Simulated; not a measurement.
# Pt, PBE: a self-consistent calculation at fixed positions

Program: an electronic-structure code (development build), plane waves with its own PAW datasets. The system is an isolated atom, molecule or cluster in a periodic box.

## Input

Lengths are in Å, energies in eV and positions fractional. Keys for the starting density, mixing and convergence are left out.

```yaml
crystal:
  lattice:
    - [9.500275, 0.0, 0.0]
    - [0.0, 9.500275, 0.0]
    - [0.0, 0.0, 9.500275]
  atoms:
    - { symbol: Pt, position: [0.5, 0.5, 0.5], spin: 2.0 }
kpoints:
  mp_grid: { grid: [1, 1, 1], shift: [0.0, 0.0, 0.0] }
magnetization:
  spin_polarized: true
scf:
  occupations: { method: fermi_dirac }
hamiltonian:
  pseudopotentials: { kind: paw }
  xc: pbe
basis:
  ecutwfc: 420
```

## Result

- Free energy: -12517.6391 eV per cell, -12517.6391 eV per atom (its zero depends on the PAW datasets)
- Energy extrapolated to zero smearing: -12517.5084 eV per cell
- Valence electrons: 18
- k-points at the start of the run: 1
- Spin: collinear
- Total spin moment of the cell: about 2.0 μB

Electrons near each atom are the smooth valence density's integral over a sphere (radii in Å: Pt 1.40). The spheres may overlap, only waves up to 11 Å⁻¹ are summed, and the values aren't ionic charges. The spin moments are the program's own, from other spheres that don't overlap.

| Atom | Electrons | Spin moment, μB |
|---|---|---|
| Pt 1 | 16.45 | 1.99 |

Long-wave Fourier components of the smooth valence density, as its integral over the cell times exp(-iG·r), in electrons:

| h k l | d, Å | Re | Im |
|---|---|---|---|
| 0 0 1 | 9.500 | -17.0 | 0.00 |
| 0 1 0 | 9.500 | -17.0 | 0.00 |
| 1 0 0 | 9.500 | -17.0 | 0.00 |
| 0 1 1 | 6.718 | 16.1 | 0.00 |
| 0 1 -1 | 6.718 | 16.1 | 0.00 |
| 1 0 1 | 6.718 | 16.1 | 0.00 |
| 1 0 -1 | 6.718 | 16.1 | 0.00 |
| 1 1 0 | 6.718 | 16.1 | 0.00 |
| 1 -1 0 | 6.718 | 16.1 | 0.00 |
| 1 1 1 | 5.485 | -15.3 | 0.00 |
| 1 1 -1 | 5.485 | -15.3 | 0.00 |
| 1 -1 1 | 5.485 | -15.3 | 0.00 |
| 1 -1 -1 | 5.485 | -15.3 | 0.00 |
| 0 0 2 | 4.750 | 14.5 | 0.00 |

This state isn't known to be the ground state.
